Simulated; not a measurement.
# Au2Sm2Mg4, r2SCAN: a self-consistent calculation at fixed positions

Program: an electronic-structure code (development build), plane waves with its own PAW datasets. The cell is a known structure type with other elements put in, then strained and with its atoms displaced. It was generated, and needn't be a real material.

## Input

Lengths are in Å, energies in eV and positions fractional. Keys for the starting density, mixing and convergence are left out.

```yaml
crystal:
  lattice:
    - [4.491561, 0.017138, -0.00952]
    - [2.225653, -5.355031, 0.023578]
    - [0.017055, 0.043226, -8.149617]
  atoms:
    - { symbol: Au, position: [0.742176, 0.506602, 0.757257] }
    - { symbol: Au, position: [0.25812, 0.53978, 0.293712] }
    - { symbol: Sm, position: [0.106812, 0.849639, 0.768937] }
    - { symbol: Sm, position: [0.964409, 0.11429, 0.287014] }
    - { symbol: Mg, position: [0.353905, 0.312611, 0.947268] }
    - { symbol: Mg, position: [0.632138, 0.742289, 0.426217] }
    - { symbol: Mg, position: [0.615288, 0.766734, 0.104508] }
    - { symbol: Mg, position: [0.382878, 0.233161, 0.53856] }
kpoints:
  mp_grid: { grid: [4, 4, 3], shift: [0.5, 0.5, 0.0] }
magnetization:
  spin_polarized: false
scf:
  occupations: { method: fermi_dirac }
  lower_state_search: standard
hamiltonian:
  pseudopotentials: { kind: paw }
  xc: r2scan
basis:
  ecutwfc: 500
```

## Result

- Free energy: -50541.4324 eV per cell, -6317.6791 eV per atom (its zero depends on the PAW datasets)
- Energy extrapolated to zero smearing: -50541.2336 eV per cell
- Valence electrons: 110
- k-points at the start of the run: 24
- Spin: not polarised

Electrons near each atom are the smooth valence density's integral over a sphere (radii in Å: Au 1.40, Sm 1.40, Mg 1.40). The spheres may overlap, only waves up to 11 Å⁻¹ are summed, and the values aren't ionic charges.

| Atom | Electrons |
|---|---|
| Au 1 | 17.90 |
| Au 2 | 17.97 |
| Sm 3 | 13.68 |
| Sm 4 | 13.72 |
| Mg 5 | 8.84 |
| Mg 6 | 9.12 |
| Mg 7 | 8.93 |
| Mg 8 | 9.01 |

Long-wave Fourier components of the smooth valence density, as its integral over the cell times exp(-iG·r), in electrons:

| h k l | d, Å | Re | Im |
|---|---|---|---|
| 0 0 1 | 8.149 | -6.85 | -3.71 |
| 0 1 0 | 5.363 | -16.8 | 7.34 |
| 0 1 -1 | 4.502 | -0.01 | 5.83 |
| 0 1 1 | 4.458 | -1.41 | -2.19 |
| 1 0 0 | 4.154 | -4.38 | -5.02 |
| 1 1 0 | 4.132 | 3.18 | -1.76 |
| 0 0 2 | 4.075 | -27.2 | 16.4 |
| 1 0 1 | 3.713 | -9.46 | 2.50 |
| 1 0 -1 | 3.689 | 9.45 | 0.03 |
| 1 1 -1 | 3.686 | -9.47 | -1.14 |
| 1 1 1 | 3.685 | 10.1 | -0.11 |
| 0 1 -2 | 3.261 | 8.50 | -4.38 |
| 0 1 2 | 3.228 | 11.0 | -16.7 |
| 1 0 2 | 2.921 | -17.9 | 3.45 |

This state isn't known to be the ground state.
